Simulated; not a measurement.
# Sr4O12Ti4, PBE +U: a self-consistent calculation at fixed positions

Program: an electronic-structure code (development build), plane waves with its own PAW datasets. The cell matches entry 2310687 of the Crystallography Open Database, at 1.007 times its volume per atom.

## Input

Lengths are in Å, energies in eV and positions fractional. Keys for the starting density, mixing and convergence are left out.

```yaml
crystal:
  lattice:
    - [-2.76158541, 2.76158541, 3.90660857]
    - [2.76158541, -2.76158541, 3.90660857]
    - [5.52317082, 5.52317082, -7.81321715]
  atoms:
    - { symbol: Sr, position: [0.75, 0.25, 0.25] }
    - { symbol: Sr, position: [0.75, 0.25, 0.75] }
    - { symbol: Sr, position: [0.25, 0.75, 0.25] }
    - { symbol: Sr, position: [0.25, 0.75, 0.75] }
    - { symbol: O, position: [0.25, 0.25, 0.0] }
    - { symbol: O, position: [0.25, 0.25, 0.5] }
    - { symbol: O, position: [0.75, 0.75, 0.0] }
    - { symbol: O, position: [0.75, 0.75, 0.5] }
    - { symbol: Ti, position: [0.0, 0.0, 0.0] }
    - { symbol: Ti, position: [0.0, 0.0, 0.5] }
    - { symbol: Ti, position: [0.5, 0.5, 0.0] }
    - { symbol: Ti, position: [0.5, 0.5, 0.5] }
    - { symbol: O, position: [0.7451, 0.2451, 0.4951] }
    - { symbol: O, position: [0.7451, 0.2451, 0.9951] }
    - { symbol: O, position: [0.2451, 0.2549, 0.25] }
    - { symbol: O, position: [0.2451, 0.2549, 0.75] }
    - { symbol: O, position: [0.2549, 0.7549, 0.0049] }
    - { symbol: O, position: [0.2549, 0.7549, 0.5049] }
    - { symbol: O, position: [0.7549, 0.7451, 0.25] }
    - { symbol: O, position: [0.7549, 0.7451, 0.75] }
kpoints:
  mp_grid: { grid: [4, 4, 3], shift: [0.0, 0.0, 0.5] }
magnetization:
  spin_polarized: true
scf:
  occupations: { method: fermi_dirac, width: 0.0152 }
hamiltonian:
  pseudopotentials: { kind: paw }
  xc: pbe
  hubbard:
    projectors: all-electron-ortho-atomic
    sites: [{ species: Ti, l: d, u_eff: 6.78 }]
basis:
  ecutwfc: 420
```

## Result

- Free energy: -30994.7688 eV per cell, -1549.7384 eV per atom (its zero depends on the PAW datasets)
- Energy extrapolated to zero smearing: -30994.7688 eV per cell
- Valence electrons: 160
- k-points at the start of the run: 17
- Spin: collinear, with every site's spin moment under 0.01 μB

Electrons near each atom are the smooth valence density's integral over a sphere (radii in Å: Sr 1.40, O 0.95, Ti 1.40). The spheres may overlap, only waves up to 11 Å⁻¹ are summed, and the values aren't ionic charges.

| Atom | Electrons |
|---|---|
| Sr 1 | 8.07 |
| Sr 2 | 8.07 |
| Sr 3 | 8.07 |
| Sr 4 | 8.07 |
| O 5 | 5.78 |
| O 6 | 5.78 |
| O 7 | 5.78 |
| O 8 | 5.78 |
| Ti 9 | 11.90 |
| Ti 10 | 11.90 |
| Ti 11 | 11.90 |
| Ti 12 | 11.90 |
| O 13 | 5.78 |
| O 14 | 5.78 |
| O 15 | 5.78 |
| O 16 | 5.78 |
| O 17 | 5.78 |
| O 18 | 5.78 |
| O 19 | 5.78 |
| O 20 | 5.78 |

Long-wave Fourier components of the smooth valence density, as its integral over the cell times exp(-iG·r), in electrons:

| h k l | d, Å | Re | Im |
|---|---|---|---|
| 1 1 -2 | 3.907 | 30.1 | 0.00 |
| 1 -1 0 | 3.905 | 30.0 | 0.00 |
| 0 0 2 | 3.905 | 30.0 | 0.00 |
| 0 2 -2 | 2.762 | 25.8 | 0.00 |
| 1 1 0 | 2.762 | 25.8 | 0.00 |
| 2 0 -2 | 2.762 | 25.8 | 0.00 |
| 1 1 -4 | 2.762 | 25.8 | 0.00 |
| 1 -1 2 | 2.762 | 25.9 | 0.00 |
| 1 -1 -2 | 2.762 | 25.9 | 0.00 |
| 0 1 2 | 2.355 | 1.85 | 0.00 |
| 2 -1 0 | 2.355 | 1.85 | 0.00 |
| 2 -1 -2 | 2.355 | -1.85 | 0.00 |
| 0 1 -4 | 2.355 | -1.85 | 0.00 |
| 1 0 2 | 2.355 | -1.85 | 0.00 |

This state isn't known to be the ground state.
